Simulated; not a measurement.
# Pb2F4, PBE0: a self-consistent calculation at fixed positions

Program: an electronic-structure code (development build), plane waves with its own PAW datasets. The cell is a known structure type with other elements put in, then strained and with its atoms displaced. It was generated, and needn't be a real material.

## Input

Lengths are in Å, energies in eV and positions fractional. Keys for the starting density, mixing and convergence are left out.

```yaml
crystal:
  lattice:
    - [5.270053, 0.002902, -0.003491]
    - [0.002902, 5.26774, 0.004689]
    - [-0.002305, 0.003096, 3.466944]
  atoms:
    - { symbol: Pb, position: [0.036061, 0.993088, 0.028641] }
    - { symbol: Pb, position: [0.519623, 0.503365, 0.500066] }
    - { symbol: F, position: [0.327165, 0.306834, 0.948533] }
    - { symbol: F, position: [0.188874, 0.832871, 0.461422] }
    - { symbol: F, position: [0.695097, 0.704638, 0.960559] }
    - { symbol: F, position: [0.754161, 0.23761, 0.505047] }
kpoints:
  mp_grid: { grid: [2, 2, 4], shift: [0, 0, 0] }
magnetization:
  spin_polarized: false
scf:
  occupations: { method: fermi_dirac }
hamiltonian:
  pseudopotentials: { kind: paw }
  xc: pbe0
basis:
  ecutwfc: 420
```

## Result

The hybrid ran on the mesh above. Its free energy and density were then corrected to a 4×4×5 mesh, by adding the change that a PBE run showed between the two meshes.

- Free energy: -27045.4000 eV per cell, -4507.5667 eV per atom (its zero depends on the PAW datasets)
- Valence electrons: 56
- k-points at the start of the run: 12
- Spin: not polarised

Electrons near each atom are the smooth valence density's integral over a sphere (radii in Å: Pb 1.40, F 0.96). The spheres may overlap, only waves up to 11 Å⁻¹ are summed, and the values aren't ionic charges.

| Atom | Electrons |
|---|---|
| Pb 1 | 12.22 |
| Pb 2 | 12.48 |
| F 3 | 6.81 |
| F 4 | 6.88 |
| F 5 | 6.80 |
| F 6 | 6.87 |

Long-wave Fourier components of the smooth valence density, as its integral over the cell times exp(-iG·r), in electrons:

| h k l | d, Å | Re | Im |
|---|---|---|---|
| 1 0 0 | 5.270 | -2.93 | -0.23 |
| 0 1 0 | 5.268 | -0.42 | 0.00 |
| 1 1 0 | 3.728 | 20.9 | -2.49 |
| 1 -1 0 | 3.724 | 20.0 | -7.56 |
| 0 0 1 | 3.467 | -0.47 | 0.60 |
| 0 1 1 | 2.898 | 9.82 | -1.66 |
| 1 0 -1 | 2.898 | 9.31 | 0.34 |
| 1 0 1 | 2.895 | 6.49 | -5.38 |
| 0 1 -1 | 2.894 | 6.34 | 3.88 |
| 2 0 0 | 2.635 | -3.33 | -6.62 |
| 0 2 0 | 2.634 | -2.76 | 4.32 |
| 1 -1 -1 | 2.540 | 18.4 | -0.39 |
| 1 1 1 | 2.539 | -17.9 | -3.32 |
| 1 1 -1 | 2.538 | -16.2 | 5.08 |

This state isn't known to be the ground state.
